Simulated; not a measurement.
# In8Ag4Au2Tl4, r2SCAN: a self-consistent calculation at fixed positions

Program: an electronic-structure code (development build), plane waves with its own PAW datasets. The cell is a stack of two films. It was generated, and needn't be a real material.

## Input

Lengths are in Å, energies in eV and positions fractional. Keys for the starting density, mixing and convergence are left out.

```yaml
crystal:
  lattice:
    - [5.687933, 0.008111, -0.008396]
    - [-2.716221, 4.858224, -0.004131]
    - [-0.022341, -0.025419, 15.173089]
  atoms:
    - { symbol: In, position: [0.528894, 0.779833, 0.143794] }
    - { symbol: In, position: [0.019753, 0.252639, 0.451115] }
    - { symbol: In, position: [0.20417, 0.103408, 0.037525] }
    - { symbol: In, position: [0.6921, 0.589889, 0.361349] }
    - { symbol: In, position: [0.019729, 0.235427, 0.262857] }
    - { symbol: In, position: [0.505236, 0.758084, 0.567854] }
    - { symbol: In, position: [0.893203, 0.437216, 0.045902] }
    - { symbol: In, position: [0.339307, 0.915934, 0.364612] }
    - { symbol: Ag, position: [0.014196, 0.756833, 0.215123] }
    - { symbol: Ag, position: [0.547283, 0.296929, 0.517874] }
    - { symbol: Ag, position: [0.554168, 0.289385, 0.206798] }
    - { symbol: Ag, position: [0.056901, 0.784257, 0.511685] }
    - { symbol: Au, position: [0.70458, 0.419184, 0.877527] }
    - { symbol: Au, position: [0.704019, 0.929629, 0.874469] }
    - { symbol: Tl, position: [0.500991, 0.5597, 0.704865] }
    - { symbol: Tl, position: [0.195173, 0.387585, 0.933513] }
    - { symbol: Tl, position: [0.855651, 0.237659, 0.705793] }
    - { symbol: Tl, position: [0.192991, 0.902325, 0.812798] }
kpoints:
  mp_grid: { grid: [4, 4, 2], shift: [0.5, 0.0, 0.0] }
magnetization:
  spin_polarized: false
scf:
  occupations: { method: fermi_dirac }
  lower_state_search: "off"
hamiltonian:
  pseudopotentials: { kind: paw }
  xc: r2scan
basis:
  ecutwfc: 500
```

## Result

- Free energy: -147466.6998 eV per cell, -8192.5944 eV per atom (its zero depends on the PAW datasets)
- Energy extrapolated to zero smearing: -147466.5876 eV per cell
- Valence electrons: 270
- k-points at the start of the run: 16
- Spin: not polarised

Electrons near each atom are the smooth valence density's integral over a sphere (radii in Å: In 1.40, Ag 1.40, Au 1.40, Tl 1.40). The spheres may overlap, only waves up to 11 Å⁻¹ are summed, and the values aren't ionic charges.

| Atom | Electrons |
|---|---|
| In 1 | 11.37 |
| In 2 | 11.43 |
| In 3 | 11.70 |
| In 4 | 11.48 |
| In 5 | 11.46 |
| In 6 | 11.69 |
| In 7 | 11.55 |
| In 8 | 11.47 |
| Ag 9 | 18.22 |
| Ag 10 | 18.13 |
| Ag 11 | 18.18 |
| Ag 12 | 18.16 |
| Au 13 | 17.92 |
| Au 14 | 17.89 |
| Tl 15 | 11.48 |
| Tl 16 | 11.73 |
| Tl 17 | 11.28 |
| Tl 18 | 11.30 |

Long-wave Fourier components of the smooth valence density, as its integral over the cell times exp(-iG·r), in electrons:

| h k l | d, Å | Re | Im |
|---|---|---|---|
| 0 0 1 | 15.173 | -1.05 | -12.4 |
| 0 0 2 | 7.587 | 3.74 | 16.2 |
| 0 0 3 | 5.058 | -50.0 | 29.8 |
| 1 0 0 | 4.969 | -3.46 | 19.5 |
| 0 1 0 | 4.862 | -9.84 | -6.74 |
| 1 -1 0 | 4.850 | -2.09 | -32.8 |
| 1 0 -1 | 4.728 | 20.3 | 19.8 |
| 1 0 1 | 4.716 | -4.72 | -5.02 |
| 0 1 -1 | 4.635 | -2.57 | -11.1 |
| 0 1 1 | 4.626 | -0.49 | -14.4 |
| 1 -1 -1 | 4.621 | 27.2 | 9.72 |
| 1 -1 1 | 4.619 | -25.6 | 11.9 |
| 1 0 -2 | 4.165 | 13.8 | -23.1 |
| 1 0 2 | 4.149 | -3.28 | -3.29 |

This state isn't known to be the ground state.
